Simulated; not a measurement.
# S4InYb, PBEsol +U with spin-orbit coupling: a self-consistent calculation at fixed positions

Program: an electronic-structure code (development build), plane waves with its own PAW datasets. The cell is a known structure type with other elements put in, then strained and with its atoms displaced. It was generated, and needn't be a real material.

## Input

Lengths are in Å, energies in eV and positions fractional. Keys for the starting density, mixing and convergence are left out.

```yaml
crystal:
  lattice:
    - [0.002836, 3.838845, 3.814825]
    - [3.867325, -0.008248, 3.825908]
    - [3.871583, 3.854187, -0.012506]
  atoms:
    - { symbol: S, position: [0.643401, 0.586673, 0.697389] }
    - { symbol: S, position: [0.045526, 0.632475, 0.647835] }
    - { symbol: S, position: [0.656874, 0.584602, 0.143615] }
    - { symbol: S, position: [0.632778, 0.156477, 0.650407] }
    - { symbol: In, position: [0.024424, 0.061305, 0.984209] }
    - { symbol: Yb, position: [0.25781, 0.309867, 0.201812], spin: 1, spin_axis: [0.7087, 0.70551, -0.00229] }
kpoints:
  mp_grid: { grid: [4, 4, 4], shift: [0.5, 0.5, 0.5] }
magnetization:
  noncollinear: true
  spin_orbit: true
scf:
  occupations: { method: fermi_dirac }
hamiltonian:
  pseudopotentials: { kind: paw_fr }
  xc: pbesol
  hubbard:
    projectors: all-electron-ortho-atomic
    sites: [{ species: Yb, l: f, u_eff: 5.48 }]
basis:
  ecutwfc: 420
```

## Result

- Free energy: -22758.6219 eV per cell, -3793.1036 eV per atom (its zero depends on the PAW datasets)
- Energy extrapolated to zero smearing: -22758.5776 eV per cell
- Valence electrons: 61
- k-points at the start of the run: 64
- Spin: spinor wavefunctions, with every site's spin moment under 0.01 μB

Electrons near each atom are the smooth valence density's integral over a sphere (radii in Å: S 1.32, In 1.40, Yb 1.40). The spheres may overlap, only waves up to 11 Å⁻¹ are summed, and the values aren't ionic charges.

| Atom | Electrons |
|---|---|
| S 1 | 5.39 |
| S 2 | 5.37 |
| S 3 | 5.25 |
| S 4 | 5.22 |
| In 5 | 11.45 |
| Yb 6 | 22.11 |

Eigenvalues of the Hubbard occupation matrices (spin and orbital together):

- Yb 6 4f: 0.98 0.98 0.99 0.99 0.99 0.99 0.99 0.99 1.00 1.00 1.00 1.00 1.00 1.00

Long-wave Fourier components of the smooth valence density, as its integral over the cell times exp(-iG·r), in electrons:

| h k l | d, Å | Re | Im |
|---|---|---|---|
| 0 0 1 | 4.456 | 12.1 | -10.6 |
| 0 1 0 | 4.449 | -5.65 | -18.2 |
| 1 1 1 | 4.437 | 6.16 | 9.30 |
| 1 0 0 | 4.432 | 5.10 | -12.7 |
| 0 1 1 | 3.868 | -10.5 | -1.25 |
| 1 0 1 | 3.851 | -11.8 | -5.03 |
| 1 1 0 | 3.827 | -9.18 | 2.75 |
| 1 1 2 | 2.731 | 22.0 | 1.65 |
| 1 -1 0 | 2.726 | 21.3 | 3.52 |
| 0 1 -1 | 2.723 | 17.7 | -12.2 |
| 1 0 -1 | 2.721 | 21.4 | -7.22 |
| 1 2 1 | 2.720 | 18.4 | -10.1 |
| 2 1 1 | 2.706 | 21.3 | -8.57 |
| 0 1 2 | 2.332 | 4.99 | 13.9 |

This state isn't known to be the ground state.
